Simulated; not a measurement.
# Pd3Cd3Pr3, RPBE: a self-consistent calculation at fixed positions

Program: an electronic-structure code (development build), plane waves with its own PAW datasets. The cell matches entry 1527551 of the Crystallography Open Database, at 1.038 times its volume per atom.

## Input

Lengths are in Å, energies in eV and positions fractional. Keys for the starting density, mixing and convergence are left out.

```yaml
crystal:
  lattice:
    - [7.757913, 0.0, 0.0]
    - [-3.878957, 6.718553, 0.0]
    - [0.0, 0.0, 4.079435]
  atoms:
    - { symbol: Pd, position: [0.3333, 0.6667, 0.0] }
    - { symbol: Pd, position: [0.6667, 0.3333, 0.0] }
    - { symbol: Cd, position: [0.25, 0.0, 0.0] }
    - { symbol: Cd, position: [0.75, 0.75, 0.0] }
    - { symbol: Cd, position: [0.0, 0.25, 0.0] }
    - { symbol: Pd, position: [0.0, 0.0, 0.5] }
    - { symbol: Pr, position: [0.59, 0.0, 0.5] }
    - { symbol: Pr, position: [0.41, 0.41, 0.5] }
    - { symbol: Pr, position: [0.0, 0.59, 0.5] }
kpoints:
  mp_grid: { grid: [3, 3, 5], shift: [0.0, 0.0, 0.0] }
magnetization:
  spin_polarized: false
scf:
  occupations: { method: fermi_dirac }
  lower_state_search: "off"
hamiltonian:
  pseudopotentials: { kind: paw }
  xc: rpbe
basis:
  ecutwfc: 420
```

## Result

- Free energy: -66567.3821 eV per cell, -7396.3758 eV per atom (its zero depends on the PAW datasets)
- Energy extrapolated to zero smearing: -66566.6589 eV per cell
- Valence electrons: 153
- k-points at the start of the run: 12
- Spin: not polarised

Electrons near each atom are the smooth valence density's integral over a sphere (radii in Å: Pd 1.40, Cd 1.40, Pr 1.40). The spheres may overlap, only waves up to 11 Å⁻¹ are summed, and the values aren't ionic charges.

| Atom | Electrons |
|---|---|
| Pd 1 | 17.27 |
| Pd 2 | 17.27 |
| Cd 3 | 18.82 |
| Cd 4 | 18.82 |
| Cd 5 | 18.82 |
| Pd 6 | 17.29 |
| Pr 7 | 10.38 |
| Pr 8 | 10.38 |
| Pr 9 | 10.38 |

Long-wave Fourier components of the smooth valence density, as its integral over the cell times exp(-iG·r), in electrons:

| h k l | d, Å | Re | Im |
|---|---|---|---|
| 1 0 0 | 6.719 | 10.9 | 0.00 |
| 0 1 0 | 6.719 | 10.9 | 0.00 |
| 1 -1 0 | 6.719 | 10.9 | 0.00 |
| 0 0 1 | 4.079 | 38.1 | 0.00 |
| 1 1 0 | 3.879 | 16.3 | -16.3 |
| 2 -1 0 | 3.879 | 16.3 | 16.3 |
| 1 -2 0 | 3.879 | 16.3 | -16.3 |
| 0 1 1 | 3.487 | -6.62 | 0.00 |
| 0 1 -1 | 3.487 | -6.62 | 0.00 |
| 1 0 1 | 3.487 | -6.62 | 0.00 |
| 1 0 -1 | 3.487 | -6.62 | 0.00 |
| 1 -1 1 | 3.487 | -6.64 | 0.00 |
| 1 -1 -1 | 3.487 | -6.64 | 0.00 |
| 2 0 0 | 3.359 | -2.48 | 0.00 |

This state isn't known to be the ground state.
